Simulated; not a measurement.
# Rh3Br3As3, r2SCAN: a self-consistent calculation at fixed positions

Program: an electronic-structure code (development build), plane waves with its own PAW datasets. The cell is a known structure type with other elements put in, at an estimated volume. It was generated, and needn't be a real material.

## Input

Lengths are in Å, energies in eV and positions fractional. Keys for the starting density, mixing and convergence are left out.

```yaml
crystal:
  lattice:
    - [7.058947, 0.0, 0.0]
    - [-3.529473, 6.113231, 0.0]
    - [0.0, 0.0, 4.111085]
  atoms:
    - { symbol: Rh, position: [0.261, 0.0, 0.0] }
    - { symbol: Rh, position: [0.739, 0.739, 0.0] }
    - { symbol: Rh, position: [0.0, 0.261, 0.0] }
    - { symbol: Br, position: [0.588, 0.0, 0.5] }
    - { symbol: Br, position: [0.412, 0.412, 0.5] }
    - { symbol: Br, position: [0.0, 0.588, 0.5] }
    - { symbol: As, position: [0.0, 0.0, 0.5] }
    - { symbol: As, position: [0.3333, 0.6667, 0.0] }
    - { symbol: As, position: [0.6667, 0.3333, 0.0] }
kpoints:
  mp_grid: { grid: [3, 3, 5], shift: [0.0, 0.0, 0.0] }
magnetization:
  spin_polarized: false
scf:
  occupations: { method: fermi_dirac }
  lower_state_search: "off"
hamiltonian:
  pseudopotentials: { kind: paw }
  xc: r2scan
basis:
  ecutwfc: 500
```

## Result

- Free energy: -42214.1598 eV per cell, -4690.4622 eV per atom (its zero depends on the PAW datasets)
- Energy extrapolated to zero smearing: -42214.0734 eV per cell
- Valence electrons: 117
- k-points at the start of the run: 12
- Spin: not polarised

Electrons near each atom are the smooth valence density's integral over a sphere (radii in Å: Rh 1.40, Br 1.40, As 1.40). The spheres may overlap, only waves up to 11 Å⁻¹ are summed, and the values aren't ionic charges.

| Atom | Electrons |
|---|---|
| Rh 1 | 16.03 |
| Rh 2 | 16.02 |
| Rh 3 | 16.03 |
| Br 4 | 6.05 |
| Br 5 | 6.05 |
| Br 6 | 6.05 |
| As 7 | 13.86 |
| As 8 | 13.79 |
| As 9 | 13.79 |

Long-wave Fourier components of the smooth valence density, as its integral over the cell times exp(-iG·r), in electrons:

| h k l | d, Å | Re | Im |
|---|---|---|---|
| 0 1 0 | 6.113 | 9.08 | 0.00 |
| 1 0 0 | 6.113 | 9.08 | 0.00 |
| 1 -1 0 | 6.113 | 9.06 | 0.00 |
| 0 0 1 | 4.111 | 38.3 | 0.00 |
| 1 1 0 | 3.530 | 14.6 | -18.7 |
| 1 -2 0 | 3.530 | 14.6 | -18.7 |
| 2 -1 0 | 3.530 | 14.6 | 18.7 |
| 0 1 1 | 3.411 | -8.95 | 0.00 |
| 0 1 -1 | 3.411 | -8.95 | 0.00 |
| 1 0 1 | 3.411 | -8.95 | 0.00 |
| 1 0 -1 | 3.411 | -8.95 | 0.00 |
| 1 -1 1 | 3.411 | -8.96 | 0.00 |
| 1 -1 -1 | 3.411 | -8.96 | 0.00 |
| 0 2 0 | 3.057 | -5.07 | 0.00 |

This state isn't known to be the ground state.
